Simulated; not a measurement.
# Be3F6, a composed functional: a self-consistent calculation at fixed positions

Program: an electronic-structure code (development build), plane waves with its own PAW datasets. The cell is a slab in vacuum. It was generated, and needn't be a real material.

## Input

Lengths are in Å, energies in eV and positions fractional. Keys for the starting density, mixing and convergence are left out.

```yaml
crystal:
  lattice:
    - [7.328317, 0.0, 0.0]
    - [-2.424662, 6.885192, 0.0]
    - [0.0, 0.0, 9.63346]
  atoms:
    - { symbol: Be, position: [0.537135, 0.472856, 0.023723] }
    - { symbol: Be, position: [0.114305, 0.398337, 0.052769] }
    - { symbol: Be, position: [0.900834, 0.640128, 0.209105] }
    - { symbol: F, position: [0.464925, 0.99143, 0.146191] }
    - { symbol: F, position: [0.680484, 0.527402, 0.139289] }
    - { symbol: F, position: [0.337672, 0.463918, 0.063135] }
    - { symbol: F, position: [0.04777, 0.552869, 0.127292] }
    - { symbol: F, position: [0.962589, 0.835751, 0.199351] }
    - { symbol: F, position: [0.005872, 0.175822, 0.132354] }
kpoints:
  mp_grid: { grid: [3, 3, 1], shift: [0.5, 0.0, 0.0] }
magnetization:
  spin_polarized: false
scf:
  occupations: { method: fermi_dirac }
  lower_state_search: "off"
hamiltonian:
  pseudopotentials: { kind: paw }
  xc:
    exchange: { pbe: { weight: 1.0, kappa: 1.09, mu: 0.2055 } }
    correlation: lyp
basis:
  ecutwfc: 420
```

## Result

- Free energy: -5135.0433 eV per cell, -570.5604 eV per atom (its zero depends on the PAW datasets)
- Energy extrapolated to zero smearing: -5134.9596 eV per cell
- Valence electrons: 48
- k-points at the start of the run: 5
- Spin: not polarised

Electrons near each atom are the smooth valence density's integral over a sphere (radii in Å: Be 1.31, F 0.96). The spheres may overlap, only waves up to 11 Å⁻¹ are summed, and the values aren't ionic charges.

| Atom | Electrons |
|---|---|
| Be 1 | 3.86 |
| Be 2 | 3.80 |
| Be 3 | 4.88 |
| F 4 | 6.48 |
| F 5 | 6.77 |
| F 6 | 6.80 |
| F 7 | 6.78 |
| F 8 | 6.77 |
| F 9 | 6.62 |

Long-wave Fourier components of the smooth valence density, as its integral over the cell times exp(-iG·r), in electrons:

| h k l | d, Å | Re | Im |
|---|---|---|---|
| 0 0 1 | 9.633 | 30.0 | -32.8 |
| 1 0 0 | 6.912 | 7.55 | -1.69 |
| 0 1 0 | 6.885 | -8.50 | 1.96 |
| 1 -1 0 | 5.969 | 3.71 | -1.33 |
| 1 0 1 | 5.616 | 3.50 | -11.3 |
| 1 0 -1 | 5.616 | 0.58 | 4.38 |
| 0 1 1 | 5.602 | -5.42 | 0.42 |
| 0 1 -1 | 5.602 | -12.7 | -3.70 |
| 1 -1 1 | 5.074 | -1.85 | 1.16 |
| 1 -1 -1 | 5.074 | 6.27 | 4.14 |
| 0 0 2 | 4.817 | -3.68 | -35.7 |
| 1 1 0 | 4.226 | -3.66 | 2.38 |
| 1 0 2 | 3.952 | -7.12 | -11.4 |
| 1 0 -2 | 3.952 | -5.71 | -0.41 |

This state isn't known to be the ground state.
